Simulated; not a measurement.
# Ga12Ca12N12, a composed functional: a self-consistent calculation at fixed positions

Program: an electronic-structure code (development build), plane waves with its own PAW datasets. The cell is a slab in vacuum. It was generated, and needn't be a real material.

## Input

Lengths are in Å, energies in eV and positions fractional. Keys for the starting density, mixing and convergence are left out.

```yaml
crystal:
  lattice:
    - [3.617988, 0.0, 0.0]
    - [0.026056, 7.736556, 0.0]
    - [0.0, 0.0, 37.11154291]
  atoms:
    - { symbol: Ga, position: [0.454041, 0.086872, 0.23763475] }
    - { symbol: Ga, position: [0.472337, 0.07395, 0.33114432] }
    - { symbol: Ga, position: [0.500886, 0.092098, 0.42938838] }
    - { symbol: Ga, position: [0.505977, 0.108367, 0.52003619] }
    - { symbol: Ga, position: [0.578638, 0.105583, 0.62820806] }
    - { symbol: Ga, position: [0.544001, 0.06669, 0.72573414] }
    - { symbol: Ga, position: [0.98334, 0.928552, 0.28572228] }
    - { symbol: Ga, position: [0.994848, 0.903124, 0.37760979] }
    - { symbol: Ga, position: [0.048769, 0.929852, 0.48032068] }
    - { symbol: Ga, position: [0.000674, 0.92504, 0.56896491] }
    - { symbol: Ga, position: [0.02963, 0.904305, 0.67417476] }
    - { symbol: Ga, position: [0.04373, 0.938934, 0.77096075] }
    - { symbol: Ca, position: [0.510048, 0.656261, 0.22903925] }
    - { symbol: Ca, position: [0.468536, 0.652041, 0.33666902] }
    - { symbol: Ca, position: [0.498587, 0.648983, 0.42946061] }
    - { symbol: Ca, position: [0.583706, 0.658086, 0.52625679] }
    - { symbol: Ca, position: [0.551069, 0.65203, 0.62056338] }
    - { symbol: Ca, position: [0.529103, 0.666599, 0.72080082] }
    - { symbol: Ca, position: [0.995009, 0.334313, 0.28082125] }
    - { symbol: Ca, position: [0.99565, 0.350284, 0.37930917] }
    - { symbol: Ca, position: [0.970863, 0.333245, 0.47050673] }
    - { symbol: Ca, position: [0.005111, 0.351, 0.57975602] }
    - { symbol: Ca, position: [0.014287, 0.338133, 0.67145404] }
    - { symbol: Ca, position: [0.005276, 0.349659, 0.76817376] }
    - { symbol: "N", position: [0.534, 0.312734, 0.2378973] }
    - { symbol: "N", position: [0.48294, 0.317097, 0.33018332] }
    - { symbol: "N", position: [0.559553, 0.324295, 0.4271333] }
    - { symbol: "N", position: [0.575785, 0.340332, 0.52617437] }
    - { symbol: "N", position: [0.49858, 0.326953, 0.62817238] }
    - { symbol: "N", position: [0.564365, 0.330345, 0.72501275] }
    - { symbol: "N", position: [0.033691, 0.638208, 0.28474003] }
    - { symbol: "N", position: [0.032555, 0.684821, 0.3785504] }
    - { symbol: "N", position: [0.959545, 0.705625, 0.47557005] }
    - { symbol: "N", position: [0.050612, 0.677493, 0.57337992] }
    - { symbol: "N", position: [0.065647, 0.670867, 0.67455372] }
    - { symbol: "N", position: [0.043275, 0.652766, 0.77050616] }
kpoints:
  mp_grid: { grid: [5, 3, 1], shift: [0.5, 0.5, 0.0] }
magnetization:
  spin_polarized: false
scf:
  occupations: { method: fermi_dirac }
  lower_state_search: "off"
hamiltonian:
  pseudopotentials: { kind: paw }
  xc: { exchange: { slater: 0.6, b88: 0.4 }, correlation: lyp }
efield:
  axis: 3
  dipole_correction: true
basis:
  ecutwfc: 420
```

## Result

- Free energy: -70532.1964 eV per cell, -1959.2277 eV per atom (its zero depends on the PAW datasets)
- Energy extrapolated to zero smearing: -70532.0708 eV per cell
- Valence electrons: 336
- k-points at the start of the run: 8
- Spin: not polarised

Electrons near each atom are the smooth valence density's integral over a sphere (radii in Å: Ga 1.40, Ca 1.40, N 1.02). The spheres may overlap, only waves up to 11 Å⁻¹ are summed, and the values aren't ionic charges.

| Atom | Electrons |
|---|---|
| Ga 1 | 12.39 |
| Ga 2 | 12.30 |
| Ga 3 | 12.39 |
| Ga 4 | 12.38 |
| Ga 5 | 12.54 |
| Ga 6 | 12.11 |
| Ga 7 | 11.94 |
| Ga 8 | 12.67 |
| Ga 9 | 12.54 |
| Ga 10 | 12.11 |
| Ga 11 | 12.37 |
| Ga 12 | 11.86 |
| Ca 13 | 8.34 |
| Ca 14 | 8.64 |
| Ca 15 | 8.56 |
| Ca 16 | 8.61 |
| Ca 17 | 8.51 |
| Ca 18 | 8.59 |
| Ca 19 | 8.67 |
| Ca 20 | 8.56 |
| Ca 21 | 8.69 |
| Ca 22 | 8.52 |
| Ca 23 | 8.57 |
| Ca 24 | 8.61 |
| N 25 | 4.74 |
| N 26 | 4.73 |
| N 27 | 4.89 |
| N 28 | 4.75 |
| N 29 | 4.91 |
| N 30 | 4.68 |
| N 31 | 4.56 |
| N 32 | 4.96 |
| N 33 | 4.83 |
| N 34 | 4.74 |
| N 35 | 4.78 |
| N 36 | 4.49 |

Long-wave Fourier components of the smooth valence density, as its integral over the cell times exp(-iG·r), in electrons:

| h k l | d, Å | Re | Im |
|---|---|---|---|
| 0 0 1 | 37.111 | -176 | 1.46 |
| 0 0 2 | 18.556 | -47.1 | 4.90 |
| 0 0 3 | 12.370 | 42.6 | -6.05 |
| 0 0 4 | 9.278 | 42.1 | -1.40 |
| 0 1 0 | 7.737 | 39.5 | -4.90 |
| 0 1 1 | 7.574 | -23.8 | 1.53 |
| 0 1 -1 | 7.574 | -16.2 | 2.89 |
| 0 0 5 | 7.422 | -12.0 | 2.12 |
| 0 1 2 | 7.141 | -8.22 | 5.04 |
| 0 1 -2 | 7.141 | -4.87 | -2.08 |
| 0 1 3 | 6.559 | 7.45 | -2.16 |
| 0 1 -3 | 6.559 | -1.91 | 2.91 |
| 0 0 6 | 6.185 | -27.6 | 3.45 |
| 0 1 4 | 5.942 | 16.1 | -5.91 |

This state isn't known to be the ground state.
